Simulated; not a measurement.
# NaHSiN, PBE: a self-consistent calculation at fixed positions

Program: an electronic-structure code (development build), plane waves with its own PAW datasets. The cell is a known structure type with other elements put in, then strained and with its atoms displaced. It was generated, and needn't be a real material.

## Input

Lengths are in Å, energies in eV and positions fractional. Keys for the starting density, mixing and convergence are left out.

```yaml
crystal:
  lattice:
    - [3.926548, -0.055399, -0.017149]
    - [-2.011251, 3.334567, 0.055828]
    - [-0.021012, 0.066852, 4.57485]
  atoms:
    - { symbol: Na, position: [0.991197, 0.987825, 0.99075] }
    - { symbol: H, position: [0.661023, 0.331305, 0.867685] }
    - { symbol: Si, position: [0.322072, 0.643401, 0.441099] }
    - { symbol: "N", position: [0.68748, 0.350637, 0.549853] }
kpoints:
  mp_grid: { grid: [5, 5, 4], shift: [0.0, 0.5, 0.0] }
magnetization:
  spin_polarized: false
scf:
  occupations: { method: fermi_dirac }
  lower_state_search: "off"
hamiltonian:
  pseudopotentials: { kind: paw }
  xc: pbe
basis:
  ecutwfc: 420
```

## Result

- Free energy: -2519.4277 eV per cell, -629.8569 eV per atom (its zero depends on the PAW datasets)
- Energy extrapolated to zero smearing: -2519.3962 eV per cell
- Valence electrons: 19
- k-points at the start of the run: 51
- Spin: not polarised

Electrons near each atom are the smooth valence density's integral over a sphere (radii in Å: Na 1.40, H 0.66, Si 1.40, N 1.02). The spheres may overlap, only waves up to 11 Å⁻¹ are summed, and the values aren't ionic charges.

| Atom | Electrons |
|---|---|
| Na 1 | 8.30 |
| H 2 | 0.57 |
| Si 3 | 2.92 |
| N 4 | 4.53 |

Long-wave Fourier components of the smooth valence density, as its integral over the cell times exp(-iG·r), in electrons:

| h k l | d, Å | Re | Im |
|---|---|---|---|
| 0 0 1 | 4.573 | 2.10 | 1.48 |
| 1 -1 0 | 3.418 | 4.09 | -2.56 |
| 1 0 0 | 3.334 | 4.52 | 3.06 |
| 0 1 0 | 3.305 | 3.58 | -1.87 |
| 1 -1 -1 | 2.767 | 6.54 | 1.65 |
| 0 1 1 | 2.716 | 9.57 | 1.85 |
| 1 -1 1 | 2.709 | 9.37 | 1.32 |
| 1 0 1 | 2.703 | 6.00 | -1.54 |
| 1 0 -1 | 2.684 | 8.98 | -1.44 |
| 0 1 -1 | 2.643 | 6.80 | 2.20 |
| 0 0 2 | 2.287 | 7.87 | -0.21 |
| 2 -1 0 | 1.963 | 7.51 | -0.09 |
| 1 -2 0 | 1.945 | 7.42 | -0.37 |
| 1 -1 -2 | 1.920 | 4.96 | -2.39 |

This state isn't known to be the ground state.
